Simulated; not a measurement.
# O8Cr4Ca2, PBE +U: a self-consistent calculation at fixed positions

Program: an electronic-structure code (development build), plane waves with its own PAW datasets. The cell is a known structure type with other elements put in, at an estimated volume. It was generated, and needn't be a real material.

## Input

Lengths are in Å, energies in eV and positions fractional. Keys for the starting density, mixing and convergence are left out.

```yaml
crystal:
  lattice:
    - [5.53110573, 0.0, 0.0]
    - [0.0, 3.74584125, 0.0]
    - [-1.38361255, 0.0, 6.88677462]
  atoms:
    - { symbol: O, position: [0.6377, 0.25, 0.0746] }
    - { symbol: O, position: [0.3623, 0.75, 0.9254] }
    - { symbol: O, position: [0.1361, 0.25, 0.0713] }
    - { symbol: O, position: [0.8639, 0.75, 0.9287] }
    - { symbol: Cr, position: [0.3434, 0.25, 0.8882] }
    - { symbol: Cr, position: [0.6566, 0.75, 0.1118] }
    - { symbol: Ca, position: [0.7309, 0.25, 0.4273] }
    - { symbol: Ca, position: [0.2691, 0.75, 0.5727] }
    - { symbol: O, position: [0.5472, 0.25, 0.6968] }
    - { symbol: O, position: [0.4528, 0.75, 0.3032] }
    - { symbol: O, position: [0.0612, 0.25, 0.6934] }
    - { symbol: O, position: [0.9388, 0.75, 0.3066] }
    - { symbol: Cr, position: [0.8454, 0.25, 0.871] }
    - { symbol: Cr, position: [0.1546, 0.75, 0.129] }
kpoints:
  mp_grid: { grid: [4, 5, 3], shift: [0.0, 0.0, 0.5] }
magnetization:
  spin_polarized: true
scf:
  occupations: { method: cold, width: 0.0132 }
hamiltonian:
  pseudopotentials: { kind: paw }
  xc: pbe
  hubbard:
    projectors: all-electron-ortho-atomic
    sites:
      - { species: Cr, l: d, u_eff: 1.58 }
      - { species: O, l: p, u_eff: 5.69 }
basis:
  ecutwfc: 420
```

## Result

- Free energy: -21674.3330 eV per cell, -1548.1666 eV per atom (its zero depends on the PAW datasets)
- Energy extrapolated to zero smearing: -21674.3330 eV per cell
- Valence electrons: 124
- k-points at the start of the run: 21
- Spin: collinear
- Total spin moment of the cell: about 0.0 μB

Electrons near each atom are the smooth valence density's integral over a sphere (radii in Å: O 0.95, Cr 1.40, Ca 1.40). The spheres may overlap, only waves up to 11 Å⁻¹ are summed, and the values aren't ionic charges. The spin moments are the program's own, from other spheres that don't overlap.

| Atom | Electrons | Spin moment, μB |
|---|---|---|
| O 1 | 6.00 | -0.04 |
| O 2 | 6.00 | -0.04 |
| O 3 | 5.98 | 0.00 |
| O 4 | 5.98 | 0.00 |
| Cr 5 | 15.17 | -2.25 |
| Cr 6 | 15.17 | -2.25 |
| Ca 7 | 8.61 | 0.00 |
| Ca 8 | 8.61 | 0.00 |
| O 9 | 5.88 | 0.01 |
| O 10 | 5.88 | 0.01 |
| O 11 | 5.89 | -0.01 |
| O 12 | 5.89 | -0.01 |
| Cr 13 | 14.82 | 2.26 |
| Cr 14 | 14.82 | 2.26 |

Long-wave Fourier components of the smooth valence density, as its integral over the cell times exp(-iG·r), in electrons:

| h k l | d, Å | Re | Im |
|---|---|---|---|
| 0 0 1 | 6.887 | 34.1 | 0.00 |
| 1 0 0 | 5.423 | -1.91 | 0.00 |
| 1 0 -1 | 4.738 | -5.35 | 0.00 |
| 1 0 1 | 3.903 | 6.48 | 0.00 |
| 0 0 2 | 3.443 | 6.49 | 0.00 |
| 0 1 1 | 3.291 | 31.2 | 0.00 |
| 0 1 -1 | 3.291 | -31.2 | 0.00 |
| 1 0 -2 | 3.207 | 7.42 | 0.00 |
| 1 1 0 | 3.082 | 10.7 | 0.00 |
| 1 -1 0 | 3.082 | -10.7 | 0.00 |
| 1 1 -1 | 2.938 | -12.2 | 0.00 |
| 1 -1 -1 | 2.938 | 12.2 | 0.00 |
| 2 0 -1 | 2.712 | 13.1 | 0.00 |
| 2 0 0 | 2.711 | -12.2 | 0.00 |

This state isn't known to be the ground state.
